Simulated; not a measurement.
# B2CeCo3, r2SCAN: a self-consistent calculation at fixed positions

Program: an electronic-structure code (development build), plane waves with its own PAW datasets. The cell is a known structure type with other elements put in, at an estimated volume. It was generated, and needn't be a real material.

## Input

Lengths are in Å, energies in eV and positions fractional. Keys for the starting density, mixing and convergence are left out.

```yaml
crystal:
  lattice:
    - [5.193171, 0.0, 0.0]
    - [-2.596585, 4.497422, 0.0]
    - [0.0, 0.0, 3.134682]
  atoms:
    - { symbol: B, position: [0.3333, 0.6667, 0.0] }
    - { symbol: B, position: [0.6666, 0.3333, 0.0] }
    - { symbol: Ce, position: [0.0, 0.0, 0.0] }
    - { symbol: Co, position: [0.5, 0.0, 0.5] }
    - { symbol: Co, position: [0.5, 0.5, 0.5] }
    - { symbol: Co, position: [0.0, 0.5, 0.5] }
kpoints:
  mp_grid: { grid: [4, 4, 6], shift: [0.0, 0.0, 0.5] }
magnetization:
  spin_polarized: false
scf:
  occupations: { method: fermi_dirac }
  lower_state_search: standard
hamiltonian:
  pseudopotentials: { kind: paw }
  xc: r2scan
basis:
  ecutwfc: 500
```

## Result

- Free energy: -22299.1854 eV per cell, -3716.5309 eV per atom (its zero depends on the PAW datasets)
- Energy extrapolated to zero smearing: -22299.1105 eV per cell
- Valence electrons: 69
- k-points at the start of the run: 21
- Spin: not polarised

Electrons near each atom are the smooth valence density's integral over a sphere (radii in Å: B 1.15, Ce 1.40, Co 1.39). The spheres may overlap, only waves up to 11 Å⁻¹ are summed, and the values aren't ionic charges.

| Atom | Electrons |
|---|---|
| B 1 | 2.80 |
| B 2 | 2.80 |
| Ce 3 | 9.50 |
| Co 4 | 17.11 |
| Co 5 | 17.11 |
| Co 6 | 17.11 |

Long-wave Fourier components of the smooth valence density, as its integral over the cell times exp(-iG·r), in electrons:

| h k l | d, Å | Re | Im |
|---|---|---|---|
| 0 1 0 | 4.497 | -9.31 | 0.00 |
| 1 0 0 | 4.497 | -9.31 | 0.00 |
| 1 -1 0 | 4.497 | -9.31 | 0.00 |
| 0 0 1 | 3.135 | -30.9 | 0.00 |
| 1 1 0 | 2.597 | -6.32 | 0.00 |
| 1 -2 0 | 2.597 | -6.32 | 0.00 |
| 2 -1 0 | 2.597 | -6.32 | 0.00 |
| 0 1 1 | 2.572 | 13.8 | 0.00 |
| 0 1 -1 | 2.572 | 13.8 | 0.00 |
| 1 0 1 | 2.572 | 13.8 | 0.00 |
| 1 0 -1 | 2.572 | 13.8 | 0.00 |
| 1 -1 1 | 2.572 | 13.8 | 0.00 |
| 1 -1 -1 | 2.572 | 13.8 | 0.00 |
| 0 2 0 | 2.249 | 33.0 | 0.00 |

This state isn't known to be the ground state.
